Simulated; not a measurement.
# As2HoZn2, PBE: a self-consistent calculation at fixed positions

Program: an electronic-structure code (development build), plane waves with its own PAW datasets. The cell is a known structure type with other elements put in, then strained and with its atoms displaced. It was generated, and needn't be a real material.

## Input

Lengths are in Å, energies in eV and positions fractional. Keys for the starting density, mixing and convergence are left out.

```yaml
crystal:
  lattice:
    - [4.112763, 0.108065, -0.01221]
    - [-1.962795, 3.584583, -0.043122]
    - [-0.020565, -0.095738, 6.938639]
  atoms:
    - { symbol: As, position: [0.359815, 0.690592, 0.27029] }
    - { symbol: As, position: [0.658523, 0.320836, 0.732662] }
    - { symbol: Ho, position: [0.079601, 0.0852, 0.988818] }
    - { symbol: Zn, position: [0.272224, 0.641955, 0.631201] }
    - { symbol: Zn, position: [0.656952, 0.33417, 0.353085] }
kpoints:
  mp_grid: { grid: [5, 5, 3], shift: [0.0, 0.5, 0.5] }
magnetization:
  spin_polarized: false
scf:
  occupations: { method: gaussian, width: 0.2598 }
  lower_state_search: "off"
hamiltonian:
  pseudopotentials: { kind: paw }
  xc: pbe
basis:
  ecutwfc: 420
```

## Result

- Free energy: -27670.3289 eV per cell, -5534.0658 eV per atom (its zero depends on the PAW datasets)
- Energy extrapolated to zero smearing: -27669.9631 eV per cell
- Valence electrons: 75
- k-points at the start of the run: 38
- Spin: not polarised

Electrons near each atom are the smooth valence density's integral over a sphere (radii in Å: As 1.40, Ho 1.40, Zn 1.40). The spheres may overlap, only waves up to 11 Å⁻¹ are summed, and the values aren't ionic charges.

| Atom | Electrons |
|---|---|
| As 1 | 14.30 |
| As 2 | 14.31 |
| Ho 3 | 18.98 |
| Zn 4 | 11.38 |
| Zn 5 | 11.41 |

Long-wave Fourier components of the smooth valence density, as its integral over the cell times exp(-iG·r), in electrons:

| h k l | d, Å | Re | Im |
|---|---|---|---|
| 0 0 1 | 6.937 | 1.49 | 0.67 |
| 1 0 0 | 3.659 | -6.39 | -8.03 |
| 0 1 0 | 3.634 | -6.37 | -8.27 |
| 1 -1 0 | 3.500 | -6.48 | -0.74 |
| 0 0 2 | 3.468 | -9.90 | 2.19 |
| 1 0 -1 | 3.260 | 22.1 | -10.1 |
| 0 1 -1 | 3.255 | 10.8 | -7.28 |
| 1 0 1 | 3.212 | 13.4 | -0.50 |
| 0 1 1 | 3.184 | 28.1 | -7.85 |
| 1 -1 1 | 3.136 | 28.4 | -0.02 |
| 1 -1 -1 | 3.114 | 14.4 | 1.38 |
| 0 1 -2 | 2.544 | 9.31 | -7.49 |
| 1 0 -2 | 2.540 | 31.4 | -5.55 |
| 1 0 2 | 2.495 | 12.2 | -9.30 |

This state isn't known to be the ground state.
